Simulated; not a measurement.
# Zn2Cr4S8, PBE: a self-consistent calculation at fixed positions

Program: an electronic-structure code (development build), plane waves with its own PAW datasets. The cell is a known structure type with other elements put in, then strained and with its atoms displaced. It was generated, and needn't be a real material.

## Input

Lengths are in Å, energies in eV and positions fractional. Keys for the starting density, mixing and convergence are left out.

```yaml
crystal:
  lattice:
    - [-0.061509, 5.073887, 5.112413]
    - [4.955905, 0.084703, 4.9662]
    - [5.016499, 4.988269, 0.024109]
  atoms:
    - { symbol: Zn, position: [0.040581, 0.951854, 0.014203] }
    - { symbol: Zn, position: [0.307528, 0.226723, 0.225353] }
    - { symbol: Cr, position: [0.58563, 0.645779, 0.630078] }
    - { symbol: Cr, position: [0.125838, 0.660449, 0.597989] }
    - { symbol: Cr, position: [0.598993, 0.651092, 0.130502] }
    - { symbol: Cr, position: [0.616836, 0.130145, 0.593763] }
    - { symbol: S, position: [0.39128, 0.35461, 0.36887] }
    - { symbol: S, position: [0.350502, 0.861319, 0.875331] }
    - { symbol: S, position: [0.411466, 0.410507, 0.864574] }
    - { symbol: S, position: [0.868229, 0.415161, 0.825261] }
    - { symbol: S, position: [0.835208, 0.378104, 0.375395] }
    - { symbol: S, position: [0.848508, 0.892901, 0.851115] }
    - { symbol: S, position: [0.352442, 0.886963, 0.325861] }
    - { symbol: S, position: [0.853666, 0.860442, 0.412446] }
kpoints:
  mp_grid: { grid: [3, 3, 3], shift: [0.0, 0.0, 0.0] }
magnetization:
  spin_polarized: false
scf:
  occupations: { method: fermi_dirac }
  lower_state_search: "off"
hamiltonian:
  pseudopotentials: { kind: paw }
  xc: pbe
basis:
  ecutwfc: 420
```

## Result

- Free energy: -27366.9906 eV per cell, -1954.7850 eV per atom (its zero depends on the PAW datasets)
- Energy extrapolated to zero smearing: -27366.6485 eV per cell
- Valence electrons: 128
- k-points at the start of the run: 14
- Spin: not polarised

Electrons near each atom are the smooth valence density's integral over a sphere (radii in Å: Zn 1.40, Cr 1.40, S 1.32). The spheres may overlap, only waves up to 11 Å⁻¹ are summed, and the values aren't ionic charges.

| Atom | Electrons |
|---|---|
| Zn 1 | 11.92 |
| Zn 2 | 12.17 |
| Cr 3 | 13.63 |
| Cr 4 | 13.27 |
| Cr 5 | 13.36 |
| Cr 6 | 13.44 |
| S 7 | 5.55 |
| S 8 | 5.82 |
| S 9 | 5.60 |
| S 10 | 5.24 |
| S 11 | 5.29 |
| S 12 | 5.34 |
| S 13 | 5.75 |
| S 14 | 5.49 |

Long-wave Fourier components of the smooth valence density, as its integral over the cell times exp(-iG·r), in electrons:

| h k l | d, Å | Re | Im |
|---|---|---|---|
| 1 0 0 | 5.898 | -16.7 | 2.55 |
| 1 1 1 | 5.803 | -5.19 | -7.98 |
| 0 0 1 | 5.766 | -9.40 | 3.96 |
| 0 1 0 | 5.674 | -2.17 | 15.1 |
| 1 1 0 | 5.024 | 6.13 | 2.19 |
| 0 1 1 | 5.016 | -3.16 | -0.93 |
| 1 0 1 | 4.987 | -2.42 | -1.63 |
| 2 1 1 | 3.601 | 16.9 | -8.53 |
| 1 0 -1 | 3.594 | 17.0 | -8.48 |
| 1 1 2 | 3.537 | 16.3 | 10.5 |
| 1 -1 0 | 3.536 | 14.7 | -7.82 |
| 1 2 1 | 3.507 | 16.6 | -4.51 |
| 0 1 -1 | 3.481 | 17.7 | 4.69 |
| 2 1 0 | 3.076 | 20.7 | 16.9 |

This state isn't known to be the ground state.
